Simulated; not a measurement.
# CaO, r2SCAN: a self-consistent calculation at fixed positions

Program: an electronic-structure code (development build), plane waves with its own PAW datasets. The system is an isolated atom, molecule or cluster in a periodic box.

## Input

Lengths are in Å, energies in eV and positions fractional. Keys for the starting density, mixing and convergence are left out.

```yaml
crystal:
  lattice:
    - [12.72352, 0.0, 0.0]
    - [0.0, 12.72352, 0.0]
    - [0.0, 0.0, 12.72352]
  atoms:
    - { symbol: Ca, position: [0.5, 0.5, 0.397186255], spin: 1.0 }
    - { symbol: O, position: [0.5, 0.5, 0.602813745], spin: 1.0 }
kpoints:
  mp_grid: { grid: [1, 1, 1], shift: [0.0, 0.0, 0.0] }
magnetization:
  spin_polarized: true
scf:
  occupations: { method: fermi_dirac }
hamiltonian:
  pseudopotentials: { kind: paw }
  xc: r2scan
basis:
  ecutwfc: 500
```

## Result

- Free energy: -2385.6155 eV per cell, -1192.8078 eV per atom (its zero depends on the PAW datasets)
- Energy extrapolated to zero smearing: -2385.6146 eV per cell
- Valence electrons: 16
- k-points at the start of the run: 1 (the crystal's symmetry wasn't imposed)
- Spin: collinear
- Total spin moment of the cell: about 2.0 μB

Electrons near each atom are the smooth valence density's integral over a sphere (radii in Å: Ca 1.40, O 0.95). The spheres may overlap, only waves up to 11 Å⁻¹ are summed, and the values aren't ionic charges. The spin moments are the program's own, from other spheres that don't overlap.

| Atom | Electrons | Spin moment, μB |
|---|---|---|
| Ca 1 | 8.20 | 0.07 |
| O 2 | 5.29 | 1.00 |

Long-wave Fourier components of the smooth valence density, as its integral over the cell times exp(-iG·r), in electrons:

| h k l | d, Å | Re | Im |
|---|---|---|---|
| 0 0 1 | 12.723 | -12.2 | -1.65 |
| 0 1 0 | 12.723 | -15.4 | 0.00 |
| 1 0 0 | 12.723 | -15.4 | 0.00 |
| 0 1 1 | 8.997 | 11.9 | 1.51 |
| 0 1 -1 | 8.997 | 11.9 | -1.51 |
| 1 0 1 | 8.997 | 11.9 | 1.51 |
| 1 0 -1 | 8.997 | 11.9 | -1.51 |
| 1 1 0 | 8.997 | 14.9 | 0.00 |
| 1 -1 0 | 8.997 | 15.0 | 0.00 |
| 1 1 1 | 7.346 | -11.5 | -1.41 |
| 1 1 -1 | 7.346 | -11.5 | 1.41 |
| 1 -1 1 | 7.346 | -11.5 | -1.36 |
| 1 -1 -1 | 7.346 | -11.5 | 1.36 |
| 0 0 2 | 6.362 | 3.71 | 1.97 |

This state isn't known to be the ground state.
